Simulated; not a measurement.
# Ba2YO6Re, a composed functional: a self-consistent calculation at fixed positions

Program: an electronic-structure code (development build), plane waves with its own PAW datasets. The cell is strained, with displaced atoms. It was generated, and needn't be a real material.

## Input

Lengths are in Å, energies in eV and positions fractional. Keys for the starting density, mixing and convergence are left out.

```yaml
crystal:
  lattice:
    - [0.028967, 4.099468, 4.164837]
    - [4.316569, -0.120792, 4.314595]
    - [4.282885, 4.215544, -0.087108]
  atoms:
    - { symbol: Ba, position: [0.299003, 0.208466, 0.249431] }
    - { symbol: Ba, position: [0.742093, 0.754246, 0.76376] }
    - { symbol: "Y", position: [0.501199, 0.512138, 0.489563] }
    - { symbol: O, position: [0.733, 0.265875, 0.263475] }
    - { symbol: O, position: [0.238631, 0.759528, 0.26111] }
    - { symbol: O, position: [0.274557, 0.760874, 0.774347] }
    - { symbol: O, position: [0.769446, 0.252741, 0.75605] }
    - { symbol: O, position: [0.266268, 0.264114, 0.713189] }
    - { symbol: O, position: [0.756702, 0.743629, 0.242107] }
    - { symbol: Re, position: [0.006529, 0.994034, 0.017943] }
kpoints:
  mp_grid: { grid: [4, 4, 4], shift: [0.5, 0.5, 0.5] }
magnetization:
  spin_polarized: false
scf:
  occupations: { method: fermi_dirac, width: 0.0389 }
  lower_state_search: "off"
hamiltonian:
  pseudopotentials: { kind: paw }
  xc: { exchange: rpw86, correlation: none }
basis:
  ecutwfc: 420
```

## Result

- Free energy: -29900.1535 eV per cell, -2990.0153 eV per atom (its zero depends on the PAW datasets)
- Energy extrapolated to zero smearing: -29900.1338 eV per cell
- Valence electrons: 82
- k-points at the start of the run: 32
- Spin: not polarised

Electrons near each atom are the smooth valence density's integral over a sphere (radii in Å: Ba 1.40, Y 1.40, O 0.95, Re 1.40). The spheres may overlap, only waves up to 11 Å⁻¹ are summed, and the values aren't ionic charges.

| Atom | Electrons |
|---|---|
| Ba 1 | 7.36 |
| Ba 2 | 7.34 |
| Y 3 | 9.57 |
| O 4 | 5.70 |
| O 5 | 5.74 |
| O 6 | 5.67 |
| O 7 | 5.64 |
| O 8 | 5.66 |
| O 9 | 5.69 |
| Re 10 | 13.42 |

Long-wave Fourier components of the smooth valence density, as its integral over the cell times exp(-iG·r), in electrons:

| h k l | d, Å | Re | Im |
|---|---|---|---|
| 0 1 0 | 5.038 | 4.69 | 1.17 |
| 0 0 1 | 4.986 | 3.21 | -1.96 |
| 1 1 1 | 4.849 | 5.46 | -1.62 |
| 1 0 0 | 4.806 | 0.55 | -0.06 |
| 0 1 1 | 4.285 | 17.7 | 0.70 |
| 1 1 0 | 4.278 | 17.2 | -1.30 |
| 1 0 1 | 4.213 | 17.3 | 0.74 |
| 0 1 -1 | 3.089 | 11.6 | 3.29 |
| 1 2 1 | 3.050 | 11.6 | 0.48 |
| 1 0 -1 | 3.006 | 11.1 | 0.92 |
| 1 -1 0 | 3.005 | 10.7 | -2.94 |
| 1 1 2 | 3.003 | 11.5 | 4.05 |
| 2 1 1 | 2.921 | 9.76 | -3.13 |
| 1 2 0 | 2.628 | 3.54 | 0.65 |

This state isn't known to be the ground state.
